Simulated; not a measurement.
# Er2ReIn, a composed functional: a self-consistent calculation at fixed positions

Program: an electronic-structure code (development build), plane waves with its own PAW datasets. The cell is a known structure type with other elements put in, at an estimated volume. It was generated, and needn't be a real material.

## Input

Lengths are in Å, energies in eV and positions fractional. Keys for the starting density, mixing and convergence are left out.

```yaml
crystal:
  lattice:
    - [3.43732198, 0.0, 0.0]
    - [0.0, 3.43732198, 0.0]
    - [0.0, 0.0, 7.48592084]
  atoms:
    - { symbol: Er, position: [0.5, 0.5, 0.21628], spin: 3.0 }
    - { symbol: Er, position: [0.5, 0.5, 0.78372], spin: 3.0 }
    - { symbol: Re, position: [0.0, 0.0, 0.0], spin: 2.0 }
    - { symbol: In, position: [0.0, 0.0, 0.5] }
kpoints:
  mp_grid: { grid: [5, 5, 3], shift: [0, 0, 0] }
magnetization:
  spin_polarized: true
scf:
  occupations: { method: fermi_dirac }
hamiltonian:
  pseudopotentials: { kind: paw }
  xc: { preset: r2scan0, exx: 0.321 }
basis:
  ecutwfc: 500
```

## Result

- Free energy: -40676.6935 eV per cell, -10169.1734 eV per atom (its zero depends on the PAW datasets)
- Energy extrapolated to zero smearing: -40676.6897 eV per cell
- Valence electrons: 72
- k-points at the start of the run: 12
- Spin: collinear
- Total spin moment of the cell: about 6.3 μB

Electrons near each atom are the smooth valence density's integral over a sphere (radii in Å: Er 1.40, Re 1.40, In 1.40). The spheres may overlap, only waves up to 11 Å⁻¹ are summed, and the values aren't ionic charges. The spin moments are the program's own, from other spheres that don't overlap.

| Atom | Electrons | Spin moment, μB |
|---|---|---|
| Er 1 | 19.98 | 3.07 |
| Er 2 | 19.98 | 3.07 |
| Re 3 | 13.65 | -0.09 |
| In 4 | 11.54 | 0.01 |

Long-wave Fourier components of the smooth valence density, as its integral over the cell times exp(-iG·r), in electrons:

| h k l | d, Å | Re | Im |
|---|---|---|---|
| 0 0 1 | 7.486 | 10.5 | 0.00 |
| 0 0 2 | 3.743 | -10.6 | 0.00 |
| 0 1 0 | 3.437 | -13.3 | 0.00 |
| 1 0 0 | 3.437 | -13.3 | 0.00 |
| 0 1 1 | 3.124 | -5.48 | 0.00 |
| 0 1 -1 | 3.124 | -5.48 | 0.00 |
| 1 0 1 | 3.124 | -5.48 | 0.00 |
| 1 0 -1 | 3.124 | -5.48 | 0.00 |
| 0 1 2 | 2.532 | 36.1 | 0.00 |
| 0 1 -2 | 2.532 | 36.1 | 0.00 |
| 1 0 2 | 2.532 | 36.1 | 0.00 |
| 1 0 -2 | 2.532 | 36.1 | 0.00 |
| 0 0 3 | 2.495 | -14.7 | 0.00 |
| 1 1 0 | 2.431 | 36.8 | 0.00 |

This state isn't known to be the ground state. A hybrid can settle in a wrong state on a partly filled d or f shell, so these values are doubtful.
